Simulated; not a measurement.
# C2Yb2Sb2, PBE +U: a self-consistent calculation at fixed positions

Program: an electronic-structure code (development build), plane waves with its own PAW datasets. The cell is a known structure type with other elements put in, then strained and with its atoms displaced. It was generated, and needn't be a real material.

## Input

Lengths are in Å, energies in eV and positions fractional. Keys for the starting density, mixing and convergence are left out.

```yaml
crystal:
  lattice:
    - [4.15, -0.119391, 0.045689]
    - [-2.178395, 3.704008, 0.033595]
    - [0.076148, 0.108617, 7.436625]
  atoms:
    - { symbol: C, position: [0.327252, 0.654919, 0.047855] }
    - { symbol: C, position: [0.663425, 0.318818, 0.538847] }
    - { symbol: Yb, position: [0.999815, 0.982131, 0.244438] }
    - { symbol: Yb, position: [0.000933, 0.007019, 0.741633] }
    - { symbol: Sb, position: [0.33186, 0.675684, 0.473654] }
    - { symbol: Sb, position: [0.674612, 0.346978, 0.983506] }
kpoints:
  mp_grid: { grid: [5, 5, 3], shift: [0.5, 0.5, 0.5] }
magnetization:
  spin_polarized: true
scf:
  occupations: { method: fermi_dirac, width: 0.0378 }
hamiltonian:
  pseudopotentials: { kind: paw }
  xc: pbe
  hubbard:
    projectors: all-electron-ortho-atomic
    sites: [{ species: Yb, l: f, u_eff: 5.85 }]
basis:
  ecutwfc: 420
```

## Result

- Free energy: -41055.4804 eV per cell, -6842.5801 eV per atom (its zero depends on the PAW datasets)
- Energy extrapolated to zero smearing: -41055.4758 eV per cell
- Valence electrons: 86
- k-points at the start of the run: 38
- Spin: collinear, with every site's spin moment under 0.01 μB

Electrons near each atom are the smooth valence density's integral over a sphere (radii in Å: C 1.06, Yb 1.40, Sb 1.40). The spheres may overlap, only waves up to 11 Å⁻¹ are summed, and the values aren't ionic charges.

| Atom | Electrons |
|---|---|
| C 1 | 3.38 |
| C 2 | 3.39 |
| Yb 3 | 22.27 |
| Yb 4 | 22.22 |
| Sb 5 | 13.27 |
| Sb 6 | 13.25 |

Long-wave Fourier components of the smooth valence density, as its integral over the cell times exp(-iG·r), in electrons:

| h k l | d, Å | Re | Im |
|---|---|---|---|
| 0 0 1 | 7.433 | -0.34 | -1.05 |
| 0 0 2 | 3.716 | -12.1 | -0.65 |
| 1 -1 0 | 3.694 | 23.1 | -1.74 |
| 0 1 0 | 3.639 | 23.1 | 1.76 |
| 1 0 0 | 3.515 | 23.7 | 0.04 |
| 1 -1 1 | 3.314 | 1.47 | -11.6 |
| 0 1 1 | 3.309 | 4.31 | -11.4 |
| 1 -1 -1 | 3.302 | -0.04 | -12.6 |
| 0 1 -1 | 3.229 | -7.86 | -12.0 |
| 1 0 1 | 3.220 | -3.13 | 12.5 |
| 1 0 -1 | 3.137 | 3.32 | 11.6 |
| 0 1 2 | 2.641 | -40.5 | -4.68 |
| 1 -1 2 | 2.626 | -40.0 | -3.34 |
| 1 -1 -2 | 2.614 | -38.8 | 4.30 |

This state isn't known to be the ground state.
